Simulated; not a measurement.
# RuV2Se4, PBE: a self-consistent calculation at fixed positions

Program: an electronic-structure code (development build), plane waves with its own PAW datasets. The cell is a known structure type with other elements put in, at an estimated volume. It was generated, and needn't be a real material.

## Input

Lengths are in Å, energies in eV and positions fractional. Keys for the starting density, mixing and convergence are left out.

```yaml
crystal:
  lattice:
    - [0.0, 3.488157, 0.0]
    - [6.565794, -1.744079, 0.0]
    - [2.810509, 0.0, -5.56386]
  atoms:
    - { symbol: Ru, position: [0.0, 0.0, 0.0] }
    - { symbol: V, position: [0.7408, 0.4816, 0.3049] }
    - { symbol: V, position: [0.2592, 0.5184, 0.6951] }
    - { symbol: Se, position: [0.6375, 0.275, 0.027] }
    - { symbol: Se, position: [0.3625, 0.725, 0.973] }
    - { symbol: Se, position: [0.1108, 0.2216, 0.5512] }
    - { symbol: Se, position: [0.8892, 0.7784, 0.4488] }
kpoints:
  mp_grid: { grid: [5, 3, 3], shift: [0.0, 0.0, 0.0] }
magnetization:
  spin_polarized: false
scf:
  occupations: { method: tetrahedron }
  lower_state_search: "off"
hamiltonian:
  pseudopotentials: { kind: paw }
  xc: pbe
basis:
  ecutwfc: 420
```

## Result

- Free energy: -33583.5136 eV per cell, -4797.6448 eV per atom (its zero depends on the PAW datasets)
- Valence electrons: 106
- k-points at the start of the run: 23
- Spin: not polarised

Electrons near each atom are the smooth valence density's integral over a sphere (radii in Å: Ru 1.40, V 1.40, Se 1.40). The spheres may overlap, only waves up to 11 Å⁻¹ are summed, and the values aren't ionic charges.

| Atom | Electrons |
|---|---|
| Ru 1 | 15.23 |
| V 2 | 12.30 |
| V 3 | 12.30 |
| Se 4 | 15.15 |
| Se 5 | 15.15 |
| Se 6 | 15.25 |
| Se 7 | 15.25 |

Long-wave Fourier components of the smooth valence density, as its integral over the cell times exp(-iG·r), in electrons:

| h k l | d, Å | Re | Im |
|---|---|---|---|
| 0 1 0 | 5.861 | -8.04 | 0.00 |
| 0 0 1 | 5.564 | 7.05 | 0.00 |
| 0 1 1 | 5.442 | 13.6 | 0.00 |
| 0 1 -1 | 3.351 | 7.78 | 0.00 |
| 1 0 0 | 3.343 | 12.2 | 0.00 |
| 1 -1 0 | 3.343 | 12.2 | 0.00 |
| 0 2 1 | 3.271 | 11.0 | 0.00 |
| 0 1 2 | 3.116 | 3.70 | 0.00 |
| 1 0 1 | 3.044 | 3.17 | 0.00 |
| 1 -1 -1 | 3.044 | 3.16 | 0.00 |
| 0 2 0 | 2.930 | -15.1 | 0.00 |
| 0 0 2 | 2.782 | 32.9 | 0.00 |
| 0 2 2 | 2.721 | -40.5 | 0.00 |
| 1 -1 1 | 2.716 | -39.8 | 0.00 |

This state isn't known to be the ground state.
